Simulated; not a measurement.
# Np2As4, PBE: a self-consistent calculation at fixed positions

Program: an electronic-structure code (development build), plane waves with its own PAW datasets. The cell matches entry 1008990 of the Crystallography Open Database, at 1.007 times its volume per atom.

## Input

Lengths are in Å, energies in eV and positions fractional. Keys for the starting density, mixing and convergence are left out.

```yaml
crystal:
  lattice:
    - [3.939332, 0.0, 0.0]
    - [0.0, 3.939332, 0.0]
    - [0.0, 0.0, 8.156323]
  atoms:
    - { symbol: Np, position: [0.0, 0.5, 0.281] }
    - { symbol: Np, position: [0.5, 0.0, 0.719] }
    - { symbol: As, position: [0.0, 0.0, 0.0] }
    - { symbol: As, position: [0.5, 0.5, 0.0] }
    - { symbol: As, position: [0.0, 0.5, 0.639] }
    - { symbol: As, position: [0.5, 0.0, 0.361] }
kpoints:
  mp_grid: { grid: [5, 5, 3], shift: [0.5, 0.5, 0.5] }
magnetization:
  spin_polarized: false
scf:
  occupations: { method: fermi_dirac }
  lower_state_search: "off"
hamiltonian:
  pseudopotentials: { kind: paw }
  xc: pbe
basis:
  ecutwfc: 420
```

## Result

- Free energy: -48556.2603 eV per cell, -8092.7100 eV per atom (its zero depends on the PAW datasets)
- Energy extrapolated to zero smearing: -48555.9010 eV per cell
- Valence electrons: 90
- k-points at the start of the run: 12
- Spin: not polarised

Electrons near each atom are the smooth valence density's integral over a sphere (radii in Å: Np 1.40, As 1.40). The spheres may overlap, only waves up to 11 Å⁻¹ are summed, and the values aren't ionic charges.

| Atom | Electrons |
|---|---|
| Np 1 | 12.10 |
| Np 2 | 12.10 |
| As 3 | 14.06 |
| As 4 | 14.06 |
| As 5 | 14.23 |
| As 6 | 14.23 |

Long-wave Fourier components of the smooth valence density, as the integral over the cell of the density times exp(-iG·r), in electrons:

| h k l | d, Å | Re | Im |
|---|---|---|---|
| 0 0 1 | 8.156 | 4.92 | 0.00 |
| 0 0 2 | 4.078 | 2.36 | 0.00 |
| 0 1 1 | 3.547 | 0.00 | -1.37 |
| 0 1 -1 | 3.547 | 0.00 | 1.37 |
| 1 0 1 | 3.547 | 0.00 | 1.37 |
| 1 0 -1 | 3.547 | 0.00 | -1.37 |
| 0 1 2 | 2.833 | 0.00 | 14.7 |
| 0 1 -2 | 2.833 | 0.00 | -14.7 |
| 1 0 2 | 2.833 | 0.00 | -14.7 |
| 1 0 -2 | 2.833 | 0.00 | 14.7 |
| 1 1 0 | 2.785 | -11.4 | 0.00 |
| 1 -1 0 | 2.785 | -11.4 | 0.00 |
| 0 0 3 | 2.719 | 41.0 | 0.00 |
| 1 1 1 | 2.636 | 32.1 | 0.00 |

This state isn't known to be the ground state.
